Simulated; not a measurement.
# Cu2Si2Ho2, r2SCAN +U: a self-consistent calculation at fixed positions

Program: an electronic-structure code (development build), plane waves with its own PAW datasets. The cell is strained, with displaced atoms. It was generated, and needn't be a real material.

## Input

Lengths are in Å, energies in eV and positions fractional. Keys for the starting density, mixing and convergence are left out.

```yaml
crystal:
  lattice:
    - [4.158964, -0.009184, 0.002767]
    - [-2.087435, 3.622432, 0.00543]
    - [0.00492, 0.013987, 7.398062]
  atoms:
    - { symbol: Cu, position: [0.375343, 0.653461, 0.27165], spin: 1.0 }
    - { symbol: Cu, position: [0.713715, 0.428305, 0.765758], spin: 1.0 }
    - { symbol: Si, position: [0.355942, 0.673766, 0.770454] }
    - { symbol: Si, position: [0.627828, 0.311163, 0.241229] }
    - { symbol: Ho, position: [0.051788, 0.076134, 0.004107], spin: 4.0 }
    - { symbol: Ho, position: [0.060354, 0.968945, 0.550007], spin: 4.0 }
kpoints:
  mp_grid: { grid: [5, 5, 3], shift: [0.5, 0.5, 0.0] }
magnetization:
  spin_polarized: true
scf:
  occupations: { method: fermi_dirac }
hamiltonian:
  pseudopotentials: { kind: paw }
  xc: r2scan
  hubbard:
    projectors: all-electron-ortho-atomic
    sites:
      - { species: Cu, l: d, u_eff: 5.89 }
      - { species: Ho, l: f, u_eff: 2.49 }
basis:
  ecutwfc: 500
```

## Result

- Free energy: -37205.5070 eV per cell, -6200.9178 eV per atom (its zero depends on the PAW datasets)
- Energy extrapolated to zero smearing: -37205.4850 eV per cell
- Valence electrons: 88
- k-points at the start of the run: 38
- Spin: collinear
- Total spin moment of the cell: about 8.1 μB

Electrons near each atom are the smooth valence density's integral over a sphere (radii in Å: Cu 1.40, Si 1.40, Ho 1.40). The spheres may overlap, only waves up to 11 Å⁻¹ are summed, and the values aren't ionic charges. The spin moments are the program's own, from other spheres that don't overlap.

| Atom | Electrons | Spin moment, μB |
|---|---|---|
| Cu 1 | 18.83 | -0.01 |
| Cu 2 | 19.04 | 0.00 |
| Si 3 | 3.72 | -0.02 |
| Si 4 | 3.52 | -0.02 |
| Ho 5 | 18.82 | 4.03 |
| Ho 6 | 18.81 | 4.02 |

Long-wave Fourier components of the smooth valence density, as its integral over the cell times exp(-iG·r), in electrons:

| h k l | d, Å | Re | Im |
|---|---|---|---|
| 0 0 1 | 7.398 | 0.89 | 5.44 |
| 0 0 2 | 3.699 | -6.93 | -2.13 |
| 0 1 0 | 3.618 | 3.41 | 2.03 |
| 1 -1 0 | 3.613 | 19.8 | -5.72 |
| 1 0 0 | 3.599 | 11.1 | -6.30 |
| 0 1 1 | 3.255 | 14.4 | -12.6 |
| 1 -1 -1 | 3.247 | -26.8 | 3.45 |
| 1 -1 1 | 3.245 | 32.0 | 8.60 |
| 0 1 -1 | 3.245 | -16.2 | -10.2 |
| 1 0 1 | 3.240 | -19.8 | 14.3 |
| 1 0 -1 | 3.232 | 23.5 | -7.77 |
| 0 1 2 | 2.591 | 39.1 | -20.6 |
| 1 -1 -2 | 2.585 | 30.5 | 4.39 |
| 1 -1 2 | 2.584 | 20.6 | -11.0 |

This state isn't known to be the ground state. An open f shell has many self-consistent states, and a run often ends in a higher one.
